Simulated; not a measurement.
# TeO2Tb2, PBE with spin-orbit coupling: a self-consistent calculation at fixed positions

Program: an electronic-structure code (development build), plane waves with its own PAW datasets. The cell matches entry 1522152 of the Crystallography Open Database, at 1.040 times its volume per atom.

## Input

Lengths are in Å, energies in eV and positions fractional. Keys for the starting density, mixing and convergence are left out.

```yaml
crystal:
  lattice:
    - [0.0, 3.990124, 0.0]
    - [3.990124, 0.0, 0.0]
    - [1.995062, 1.995062, -6.30798]
  atoms:
    - { symbol: Te, position: [0.0, 0.0, 0.0] }
    - { symbol: O, position: [0.25, 0.75, 0.5] }
    - { symbol: O, position: [0.75, 0.25, 0.5] }
    - { symbol: Tb, position: [0.33894, 0.33894, 0.32212], spin: 6, spin_axis: [0.0, 1.0, 0.0] }
    - { symbol: Tb, position: [0.66106, 0.66106, 0.67788], spin: 6, spin_axis: [0.0, 1.0, 0.0] }
kpoints:
  mp_grid: { grid: [5, 5, 3], shift: [0.5, 0.5, 0.5] }
magnetization:
  noncollinear: true
  spin_orbit: true
scf:
  occupations: { method: fermi_dirac, width: 0.0188 }
hamiltonian:
  pseudopotentials: { kind: paw_fr }
  xc: pbe
basis:
  ecutwfc: 420
```

## Result

- Free energy: -28036.5071 eV per cell, -5607.3014 eV per atom (its zero depends on the PAW datasets)
- Energy extrapolated to zero smearing: -28036.5057 eV per cell
- Valence electrons: 66
- k-points at the start of the run: 38
- Spin: spinor wavefunctions
- Total spin moment of the cell: about (0.0, 11.2, -3.8) μB

Electrons near each atom are the smooth valence density's integral over a sphere (radii in Å: Te 1.40, O 0.95, Tb 1.40). The spheres may overlap, only waves up to 11 Å⁻¹ are summed, and the values aren't ionic charges. The spin moments are the program's own, under a smooth weight round each atom that overlaps its neighbours', so an atom can show some of a neighbour's spin and they needn't add up to the total.

| Atom | Electrons | Spin moment (x, y, z), μB |
|---|---|---|
| Te 1 | 14.18 | 0.00, 0.02, -0.01 |
| O 2 | 5.72 | 0.00, 0.20, -0.07 |
| O 3 | 5.72 | 0.00, 0.20, -0.07 |
| Tb 4 | 16.77 | 0.01, 5.33, -1.78 |
| Tb 5 | 16.77 | 0.01, 5.33, -1.78 |

Long-wave Fourier components of the smooth valence density, as its integral over the cell times exp(-iG·r), in electrons:

| h k l | d, Å | Re | Im |
|---|---|---|---|
| 0 0 1 | 6.308 | -11.8 | 0.00 |
| 0 1 0 | 3.804 | -2.91 | 0.00 |
| 0 1 1 | 3.804 | -2.91 | 0.00 |
| 1 0 0 | 3.804 | -2.92 | 0.00 |
| 1 0 1 | 3.804 | -2.91 | 0.00 |
| 0 0 2 | 3.154 | 4.48 | 0.00 |
| 0 1 2 | 2.894 | 31.4 | 0.00 |
| 0 1 -1 | 2.894 | 31.4 | 0.00 |
| 1 0 2 | 2.894 | 31.4 | 0.00 |
| 1 0 -1 | 2.894 | 31.4 | 0.00 |
| 1 1 1 | 2.821 | 22.0 | 0.00 |
| 1 -1 0 | 2.821 | 22.0 | 0.00 |
| 1 1 0 | 2.575 | 7.32 | 0.00 |
| 1 1 2 | 2.575 | 7.30 | 0.00 |

This state isn't known to be the ground state. An open f shell has many self-consistent states, and a run often ends in a higher one.
